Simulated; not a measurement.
# O6Sr2ReDy, PBE: a self-consistent calculation at fixed positions

Program: an electronic-structure code (development build), plane waves with its own PAW datasets. The cell matches entry 1534230 of the Crystallography Open Database, at 1.039 times its volume per atom.

## Input

Lengths are in Å, energies in eV and positions fractional. Keys for the starting density, mixing and convergence are left out.

```yaml
crystal:
  lattice:
    - [0.0, 4.158146, 4.158146]
    - [4.158146, 0.0, 4.158146]
    - [4.158146, 4.158146, 0.0]
  atoms:
    - { symbol: O, position: [0.75, 0.25, 0.25] }
    - { symbol: O, position: [0.25, 0.75, 0.25] }
    - { symbol: O, position: [0.25, 0.75, 0.75] }
    - { symbol: O, position: [0.75, 0.25, 0.75] }
    - { symbol: O, position: [0.25, 0.25, 0.75] }
    - { symbol: O, position: [0.75, 0.75, 0.25] }
    - { symbol: Sr, position: [0.25, 0.25, 0.25] }
    - { symbol: Sr, position: [0.75, 0.75, 0.75] }
    - { symbol: Re, position: [0.0, 0.0, 0.0] }
    - { symbol: Dy, position: [0.5, 0.5, 0.5] }
kpoints:
  mp_grid: { grid: [4, 4, 4], shift: [0.0, 0.0, 0.0] }
magnetization:
  spin_polarized: false
scf:
  occupations: { method: fermi_dirac, width: 0.0131 }
  lower_state_search: "off"
hamiltonian:
  pseudopotentials: { kind: paw }
  xc: pbe
basis:
  ecutwfc: 420
```

## Result

- Free energy: -31971.3358 eV per cell, -3197.1336 eV per atom (its zero depends on the PAW datasets)
- Energy extrapolated to zero smearing: -31971.3183 eV per cell
- Valence electrons: 91
- k-points at the start of the run: 8
- Spin: not polarised

Electrons near each atom are the smooth valence density's integral over a sphere (radii in Å: O 0.95, Sr 1.40, Re 1.40, Dy 1.40). The spheres may overlap, only waves up to 11 Å⁻¹ are summed, and the values aren't ionic charges.

| Atom | Electrons |
|---|---|
| O 1 | 5.67 |
| O 2 | 5.67 |
| O 3 | 5.67 |
| O 4 | 5.67 |
| O 5 | 5.67 |
| O 6 | 5.67 |
| Sr 7 | 7.95 |
| Sr 8 | 7.95 |
| Re 9 | 13.68 |
| Dy 10 | 18.74 |

Long-wave Fourier components of the smooth valence density, as the integral over the cell of the density times exp(-iG·r), in electrons:

| h k l | d, Å | Re | Im |
|---|---|---|---|
| 0 0 1 | 4.801 | -4.85 | 0.00 |
| 0 1 0 | 4.801 | -4.85 | 0.00 |
| 1 0 0 | 4.801 | -4.85 | 0.00 |
| 1 1 1 | 4.801 | -4.85 | 0.00 |
| 0 1 1 | 4.158 | 23.7 | 0.00 |
| 1 0 1 | 4.158 | 23.7 | 0.00 |
| 1 1 0 | 4.158 | 23.7 | 0.00 |
| 1 2 1 | 2.940 | 20.4 | 0.00 |
| 2 1 1 | 2.940 | 20.4 | 0.00 |
| 0 1 -1 | 2.940 | 20.4 | 0.00 |
| 1 0 -1 | 2.940 | 20.4 | 0.00 |
| 1 1 2 | 2.940 | 20.4 | 0.00 |
| 1 -1 0 | 2.940 | 20.4 | 0.00 |
| 0 1 2 | 2.507 | -4.42 | 0.00 |

This state isn't known to be the ground state. Spin polarisation was switched off, and a magnetic state may lie much lower.
